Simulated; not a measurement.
# W, PBE: a self-consistent calculation at fixed positions

Program: an electronic-structure code (development build), plane waves with its own PAW datasets. The cell matches entry 9006501 of the Crystallography Open Database, at 1.004 times its volume per atom.

## Input

Lengths are in Å, energies in eV and positions fractional. Keys for the starting density, mixing and convergence are left out.

```yaml
crystal:
  lattice:
    - [-1.60359625, 1.60359625, 1.60359625]
    - [1.60359625, -1.60359625, 1.60359625]
    - [1.60359625, 1.60359625, -1.60359625]
  atoms:
    - { symbol: W, position: [0.0, 0.0, 0.0] }
kpoints:
  mp_grid: { grid: [8, 8, 8], shift: [0.0, 0.0, 0.0] }
magnetization:
  spin_polarized: false
scf:
  occupations: { method: fermi_dirac }
  lower_state_search: "off"
hamiltonian:
  pseudopotentials: { kind: paw }
  xc: pbe
basis:
  ecutwfc: 420
```

## Result

- Free energy: -10384.8198 eV per cell, -10384.8198 eV per atom (its zero depends on the PAW datasets)
- Energy extrapolated to zero smearing: -10384.8155 eV per cell
- Valence electrons: 14
- k-points at the start of the run: 29
- Spin: not polarised

Electrons near each atom are the smooth valence density's integral over a sphere (radii in Å: W 1.40). The spheres may overlap, only waves up to 11 Å⁻¹ are summed, and the values aren't ionic charges.

| Atom | Electrons |
|---|---|
| W 1 | 12.57 |

Long-wave Fourier components of the smooth valence density, as its integral over the cell times exp(-iG·r), in electrons:

| h k l | d, Å | Re | Im |
|---|---|---|---|
| 0 0 1 | 2.268 | 4.88 | 0.00 |
| 0 1 0 | 2.268 | 4.88 | 0.00 |
| 0 1 -1 | 2.268 | 4.88 | 0.00 |
| 1 0 0 | 2.268 | 4.88 | 0.00 |
| 1 0 -1 | 2.268 | 4.88 | 0.00 |
| 1 -1 0 | 2.268 | 4.88 | 0.00 |
| 1 1 -1 | 1.604 | 2.22 | 0.00 |
| 1 -1 1 | 1.604 | 2.22 | 0.00 |
| 1 -1 -1 | 1.604 | 2.22 | 0.00 |
| 0 1 1 | 1.309 | 1.08 | 0.00 |
| 0 1 -2 | 1.309 | 1.08 | 0.00 |
| 0 2 -1 | 1.309 | 1.08 | 0.00 |
| 1 0 1 | 1.309 | 1.08 | 0.00 |
| 1 0 -2 | 1.309 | 1.08 | 0.00 |

This state isn't known to be the ground state.
